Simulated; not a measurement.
# Pb2Br2F2, r2SCAN: a self-consistent calculation at fixed positions

Program: an electronic-structure code (development build), plane waves with its own PAW datasets. The cell matches entry 1010469 of the Crystallography Open Database, at 0.970 times its volume per atom.

## Input

Lengths are in Å, energies in eV and positions fractional. Keys for the starting density, mixing and convergence are left out.

```yaml
crystal:
  lattice:
    - [4.13746061, 0.0, 0.0]
    - [0.0, 4.13746061, 0.0]
    - [0.0, 0.0, 7.51275742]
  atoms:
    - { symbol: Pb, position: [0.0, 0.5, 0.195] }
    - { symbol: Pb, position: [0.5, 0.0, 0.805] }
    - { symbol: Br, position: [0.0, 0.5, 0.65] }
    - { symbol: Br, position: [0.5, 0.0, 0.35] }
    - { symbol: F, position: [0.5, 0.5, 0.0] }
    - { symbol: F, position: [0.0, 0.0, 0.0] }
kpoints:
  mp_grid: { grid: [4, 4, 3], shift: [0.0, 0.0, 0.5] }
magnetization:
  spin_polarized: false
scf:
  occupations: { method: cold, width: 0.1462 }
  lower_state_search: "off"
hamiltonian:
  pseudopotentials: { kind: paw }
  xc: r2scan
basis:
  ecutwfc: 500
```

## Result

- Free energy: -31052.2538 eV per cell, -5175.3756 eV per atom (its zero depends on the PAW datasets)
- Energy extrapolated to zero smearing: -31052.2538 eV per cell
- Valence electrons: 56
- k-points at the start of the run: 12
- Spin: not polarised

Electrons near each atom are the smooth valence density's integral over a sphere (radii in Å: Pb 1.40, Br 1.40, F 0.96). The spheres may overlap, only waves up to 11 Å⁻¹ are summed, and the values aren't ionic charges.

| Atom | Electrons |
|---|---|
| Pb 1 | 11.74 |
| Pb 2 | 11.74 |
| Br 3 | 6.12 |
| Br 4 | 6.12 |
| F 5 | 6.71 |
| F 6 | 6.71 |

Long-wave Fourier components of the smooth valence density, as its integral over the cell times exp(-iG·r), in electrons:

| h k l | d, Å | Re | Im |
|---|---|---|---|
| 0 0 1 | 7.513 | 14.6 | 0.00 |
| 0 0 2 | 3.756 | -4.31 | 0.00 |
| 0 1 1 | 3.624 | 0.00 | 10.2 |
| 0 1 -1 | 3.624 | 0.00 | -10.2 |
| 1 0 1 | 3.624 | 0.00 | -10.2 |
| 1 0 -1 | 3.624 | 0.00 | 10.2 |
| 1 1 0 | 2.926 | -9.13 | 0.00 |
| 1 -1 0 | 2.926 | -9.13 | 0.00 |
| 0 1 2 | 2.781 | 0.00 | 13.4 |
| 0 1 -2 | 2.781 | 0.00 | -13.4 |
| 1 0 2 | 2.781 | 0.00 | -13.4 |
| 1 0 -2 | 2.781 | 0.00 | 13.4 |
| 1 1 1 | 2.726 | 8.68 | 0.00 |
| 1 1 -1 | 2.726 | 8.68 | 0.00 |

This state isn't known to be the ground state.
